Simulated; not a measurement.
# Ce2B4Ba5, r2SCAN: a self-consistent calculation at fixed positions

Program: an electronic-structure code (development build), plane waves with its own PAW datasets. The cell is a crystal's, with a point defect. It was generated, and needn't be a real material.

## Input

Lengths are in Å, energies in eV and positions fractional. Keys for the starting density, mixing and convergence are left out.

```yaml
crystal:
  lattice:
    - [7.141391, 0.05012, -0.036778]
    - [-3.547108, 6.111385, 4.003549]
    - [-0.039635, 0.220555, 7.615841]
  atoms:
    - { symbol: Ce, position: [0.992669, 0.986862, 0.005623] }
    - { symbol: Ce, position: [0.008453, 0.011075, 0.493787] }
    - { symbol: B, position: [0.340349, 0.669725, 0.181306] }
    - { symbol: B, position: [0.341469, 0.66496, 0.672117] }
    - { symbol: B, position: [0.673984, 0.327165, 0.340213] }
    - { symbol: B, position: [0.648371, 0.322535, 0.835434] }
    - { symbol: Ba, position: [0.506617, 0.02242, 0.249227] }
    - { symbol: Ba, position: [0.500937, 0.999989, 0.737425] }
    - { symbol: Ba, position: [0.510435, 0.50257, 0.987627] }
    - { symbol: Ba, position: [0.473852, 0.489122, 0.499506] }
    - { symbol: Ba, position: [0.988494, 0.503125, 0.006269] }
kpoints:
  mp_grid: { grid: [3, 3, 3], shift: [0.5, 0.5, 0.0] }
magnetization:
  spin_polarized: false
scf:
  occupations: { method: fermi_dirac }
  lower_state_search: standard
hamiltonian:
  pseudopotentials: { kind: paw }
  xc: r2scan
basis:
  ecutwfc: 500
```

## Result

- Free energy: -43613.5964 eV per cell, -3964.8724 eV per atom (its zero depends on the PAW datasets)
- Energy extrapolated to zero smearing: -43613.1881 eV per cell
- Valence electrons: 86
- k-points at the start of the run: 14
- Spin: not polarised

Electrons near each atom are the smooth valence density's integral over a sphere (radii in Å: Ce 1.40, B 1.15, Ba 1.40). The spheres may overlap, only waves up to 11 Å⁻¹ are summed, and the values aren't ionic charges.

| Atom | Electrons |
|---|---|
| Ce 1 | 9.24 |
| Ce 2 | 9.26 |
| B 3 | 2.36 |
| B 4 | 2.40 |
| B 5 | 2.45 |
| B 6 | 2.39 |
| Ba 7 | 7.56 |
| Ba 8 | 7.54 |
| Ba 9 | 7.56 |
| Ba 10 | 7.53 |
| Ba 11 | 7.51 |

Long-wave Fourier components of the smooth valence density, as its integral over the cell times exp(-iG·r), in electrons:

| h k l | d, Å | Re | Im |
|---|---|---|---|
| 0 1 1 | 6.606 | -9.06 | 1.28 |
| 0 0 1 | 6.266 | 6.71 | -0.47 |
| 1 0 0 | 6.181 | -9.53 | 0.14 |
| 1 -1 0 | 6.102 | 5.77 | -1.06 |
| 0 1 0 | 6.018 | 5.75 | -1.31 |
| 1 -1 -1 | 5.235 | -5.41 | -2.67 |
| 1 0 1 | 5.178 | 7.25 | 1.13 |
| 1 1 1 | 4.027 | -4.30 | -0.06 |
| 1 -2 -1 | 4.008 | 6.58 | 0.88 |
| 1 0 -1 | 3.893 | 4.93 | 3.32 |
| 1 -1 1 | 3.830 | -4.58 | -1.29 |
| 0 1 2 | 3.803 | -4.29 | -1.08 |
| 0 2 1 | 3.637 | 2.89 | 0.84 |
| 2 -1 0 | 3.570 | 14.4 | -1.62 |

This state isn't known to be the ground state.
